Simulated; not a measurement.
# O2Bi2F2Ca2, Hartree-Fock: a self-consistent calculation at fixed positions

Program: an electronic-structure code (development build), plane waves with its own PAW datasets. The cell is strained, with displaced atoms. It was generated, and needn't be a real material.

## Input

Lengths are in Å, energies in eV and positions fractional. Keys for the starting density, mixing and convergence are left out.

```yaml
crystal:
  lattice:
    - [2.70062, 2.705207, -0.002127]
    - [2.700572, -2.705158, 0.006398]
    - [-0.010828, 0.021615, -13.688554]
  atoms:
    - { symbol: O, position: [0.22225, 0.271695, 0.99746] }
    - { symbol: O, position: [0.7771, 0.703166, 0.006171] }
    - { symbol: Bi, position: [0.294282, 0.778283, 0.914247] }
    - { symbol: Bi, position: [0.715094, 0.307194, 0.101317] }
    - { symbol: F, position: [0.310829, 0.272556, 0.494064] }
    - { symbol: F, position: [0.749648, 0.72993, 0.510338] }
    - { symbol: Ca, position: [0.248782, 0.742763, 0.596901] }
    - { symbol: Ca, position: [0.774857, 0.228701, 0.386433] }
kpoints:
  mp_grid: { grid: [3, 3, 1], shift: [0, 0, 0] }
magnetization:
  spin_polarized: false
scf:
  occupations: { method: fermi_dirac, width: 0.1315 }
hamiltonian:
  pseudopotentials: { kind: paw }
  xc: hf
basis:
  ecutwfc: 420
```

## Result

The hybrid ran on the mesh above. Its free energy and density were then corrected to a 5×5×2 mesh, by adding the change that a PBE run showed between the two meshes.

- Free energy: -30836.8140 eV per cell, -3854.6017 eV per atom (its zero depends on the PAW datasets)
- Valence electrons: 76
- k-points at the start of the run: 5
- Spin: not polarised

Electrons near each atom are the smooth valence density's integral over a sphere (radii in Å: O 0.95, Bi 1.40, F 0.96, Ca 1.40). The spheres may overlap, only waves up to 11 Å⁻¹ are summed, and the values aren't ionic charges.

| Atom | Electrons |
|---|---|
| O 1 | 5.82 |
| O 2 | 5.88 |
| Bi 3 | 12.53 |
| Bi 4 | 12.61 |
| F 5 | 6.86 |
| F 6 | 6.87 |
| Ca 7 | 8.32 |
| Ca 8 | 8.20 |

Long-wave Fourier components of the smooth valence density, as its integral over the cell times exp(-iG·r), in electrons:

| h k l | d, Å | Re | Im |
|---|---|---|---|
| 0 0 1 | 13.688 | 6.90 | -1.85 |
| 0 0 2 | 6.844 | 38.4 | -1.16 |
| 0 0 3 | 4.563 | -0.48 | 1.75 |
| 1 0 0 | 3.822 | -4.20 | 0.62 |
| 0 1 0 | 3.822 | -4.98 | 0.46 |
| 0 1 -1 | 3.685 | 15.9 | -1.95 |
| 1 0 1 | 3.683 | 16.6 | -0.80 |
| 1 0 -1 | 3.681 | -17.7 | 0.34 |
| 0 1 1 | 3.678 | -20.0 | 2.43 |
| 0 0 4 | 3.422 | -0.87 | -0.94 |
| 0 1 -2 | 3.342 | -1.59 | -2.67 |
| 1 0 2 | 3.339 | 3.60 | -1.90 |
| 1 0 -2 | 3.336 | -7.66 | -2.71 |
| 0 1 2 | 3.333 | -5.83 | 7.93 |

This state isn't known to be the ground state.
